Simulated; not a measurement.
# Te2Ni6O12, PBE +U: a self-consistent calculation at fixed positions

Program: an electronic-structure code (development build), plane waves with its own PAW datasets. The cell matches entry 1538359 of the Crystallography Open Database, at 0.970 times its volume per atom.

## Input

Lengths are in Å, energies in eV and positions fractional. Keys for the starting density, mixing and convergence are left out.

```yaml
crystal:
  lattice:
    - [2.52541134, -1.4580477, 9.07623829]
    - [-2.52541134, 1.4580477, 4.53811914]
    - [2.52541134, 4.37414309, 0.0]
  atoms:
    - { symbol: Te, position: [0.148, 0.148, 0.0] }
    - { symbol: Te, position: [0.648, 0.148, 0.5] }
    - { symbol: Ni, position: [0.148, 0.648, 0.5] }
    - { symbol: Ni, position: [0.648, 0.648, 0.0] }
    - { symbol: Ni, position: [0.352, 0.352, 0.0] }
    - { symbol: Ni, position: [0.852, 0.352, 0.5] }
    - { symbol: O, position: [0.097, 0.056, 0.347] }
    - { symbol: O, position: [0.597, 0.056, 0.847] }
    - { symbol: O, position: [0.403, 0.444, 0.347] }
    - { symbol: O, position: [0.903, 0.444, 0.847] }
    - { symbol: O, position: [0.25, 0.75, 0.806] }
    - { symbol: O, position: [0.75, 0.75, 0.306] }
    - { symbol: Ni, position: [0.352, 0.852, 0.5] }
    - { symbol: Ni, position: [0.852, 0.852, 0.0] }
    - { symbol: O, position: [0.403, 0.944, 0.153] }
    - { symbol: O, position: [0.903, 0.944, 0.653] }
    - { symbol: O, position: [0.097, 0.556, 0.153] }
    - { symbol: O, position: [0.597, 0.556, 0.653] }
    - { symbol: O, position: [0.25, 0.25, 0.694] }
    - { symbol: O, position: [0.75, 0.25, 0.194] }
kpoints:
  mp_grid: { grid: [3, 4, 4], shift: [0.5, 0.0, 0.0] }
magnetization:
  spin_polarized: true
scf:
  occupations: { method: fermi_dirac }
hamiltonian:
  pseudopotentials: { kind: paw }
  xc: pbe
  hubbard:
    projectors: all-electron-ortho-atomic
    sites: [{ species: Ni, l: d, u_eff: 5.75 }]
basis:
  ecutwfc: 420
```

## Result

- Free energy: -55785.5241 eV per cell, -2789.2762 eV per atom (its zero depends on the PAW datasets)
- Energy extrapolated to zero smearing: -55785.5237 eV per cell
- Valence electrons: 212
- k-points at the start of the run: 26
- Spin: collinear

Electrons near each atom are the smooth valence density's integral over a sphere (radii in Å: Te 1.40, Ni 1.38, O 0.95). The spheres may overlap, only waves up to 11 Å⁻¹ are summed, and the values aren't ionic charges. The spin moments are the program's own, from other spheres that don't overlap.

| Atom | Electrons | Spin moment, μB |
|---|---|---|
| Te 1 | 14.69 | 0.01 |
| Te 2 | 14.69 | 0.01 |
| Ni 3 | 17.87 | 1.65 |
| Ni 4 | 17.87 | 1.65 |
| Ni 5 | 18.00 | 1.64 |
| Ni 6 | 18.00 | 1.64 |
| O 7 | 5.76 | 0.02 |
| O 8 | 5.76 | 0.02 |
| O 9 | 5.76 | 0.02 |
| O 10 | 5.76 | 0.02 |
| O 11 | 5.76 | 0.02 |
| O 12 | 5.76 | 0.02 |
| Ni 13 | 18.01 | -1.63 |
| Ni 14 | 18.01 | -1.63 |
| O 15 | 5.74 | 0.05 |
| O 16 | 5.74 | 0.05 |
| O 17 | 5.74 | 0.05 |
| O 18 | 5.74 | 0.05 |
| O 19 | 5.74 | 0.05 |
| O 20 | 5.74 | 0.05 |

Long-wave Fourier components of the smooth valence density, as its integral over the cell times exp(-iG·r), in electrons:

| h k l | d, Å | Re | Im |
|---|---|---|---|
| 2 1 0 | 4.538 | 6.65 | 2.78 |
| 1 0 -1 | 4.165 | -4.53 | 6.00 |
| 0 1 0 | 4.165 | -4.53 | 6.00 |
| 1 0 1 | 4.165 | -4.53 | 6.00 |
| 1 1 1 | 3.680 | -37.1 | 7.75 |
| 2 0 0 | 3.680 | -37.1 | 7.75 |
| 1 1 -1 | 3.680 | -37.1 | 7.75 |
| 3 1 -1 | 2.686 | -72.6 | -4.91 |
| 3 1 1 | 2.686 | -72.6 | -4.91 |
| 2 2 0 | 2.686 | -72.6 | -4.91 |
| 1 -1 -1 | 2.525 | 66.7 | 0.12 |
| 0 0 2 | 2.525 | 66.7 | 0.12 |
| 1 -1 1 | 2.525 | 66.7 | -0.12 |
| 3 2 1 | 2.312 | 0.51 | -8.94 |

This state isn't known to be the ground state.
